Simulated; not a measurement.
# Ba2AuSb2, r2SCAN: a self-consistent calculation at fixed positions

Program: an electronic-structure code (development build), plane waves with its own PAW datasets. The cell is a crystal's, with a point defect. It was generated, and needn't be a real material.

## Input

Lengths are in Å, energies in eV and positions fractional. Keys for the starting density, mixing and convergence are left out.

```yaml
crystal:
  lattice:
    - [2.430592, 4.13124, -0.044778]
    - [-2.276409, 4.042222, -0.033534]
    - [-0.022051, -0.088667, 9.212071]
  atoms:
    - { symbol: Ba, position: [0.03335, 0.999011, 0.987045] }
    - { symbol: Ba, position: [0.012024, 0.983145, 0.495247] }
    - { symbol: Au, position: [0.325872, 0.330083, 0.241241] }
    - { symbol: Sb, position: [0.321808, 0.329516, 0.745814] }
    - { symbol: Sb, position: [0.683385, 0.666431, 0.242201] }
kpoints:
  mp_grid: { grid: [4, 5, 2], shift: [0.0, 0.0, 0.0] }
magnetization:
  spin_polarized: false
scf:
  occupations: { method: fermi_dirac, width: 0.1173 }
  lower_state_search: "off"
hamiltonian:
  pseudopotentials: { kind: paw }
  xc: r2scan
basis:
  ecutwfc: 500
```

## Result

- Free energy: -38095.5627 eV per cell, -7619.1125 eV per atom (its zero depends on the PAW datasets)
- Energy extrapolated to zero smearing: -38095.4980 eV per cell
- Valence electrons: 69
- k-points at the start of the run: 22
- Spin: not polarised

Electrons near each atom are the smooth valence density's integral over a sphere (radii in Å: Ba 1.40, Au 1.40, Sb 1.40). The spheres may overlap, only waves up to 11 Å⁻¹ are summed, and the values aren't ionic charges.

| Atom | Electrons |
|---|---|
| Ba 1 | 7.36 |
| Ba 2 | 7.35 |
| Au 3 | 17.94 |
| Sb 4 | 13.12 |
| Sb 5 | 13.27 |

Long-wave Fourier components of the smooth valence density, as its integral over the cell times exp(-iG·r), in electrons:

| h k l | d, Å | Re | Im |
|---|---|---|---|
| 0 0 1 | 9.211 | 1.28 | -17.4 |
| 0 0 2 | 4.605 | -26.9 | -2.13 |
| 1 0 0 | 4.145 | -5.52 | -14.4 |
| 1 1 0 | 4.084 | -10.6 | 11.2 |
| 0 1 0 | 4.012 | -7.38 | -12.2 |
| 1 0 -1 | 3.799 | -7.47 | -6.87 |
| 1 0 1 | 3.761 | 6.32 | 5.64 |
| 1 1 -1 | 3.760 | 4.85 | -9.08 |
| 1 1 1 | 3.707 | -6.11 | 6.79 |
| 0 1 -1 | 3.686 | -6.62 | -7.47 |
| 0 1 1 | 3.670 | 5.66 | 6.55 |
| 1 0 -2 | 3.102 | 20.9 | 7.52 |
| 1 1 -2 | 3.085 | 23.4 | -12.8 |
| 0 0 3 | 3.070 | -2.63 | 12.1 |

This state isn't known to be the ground state.
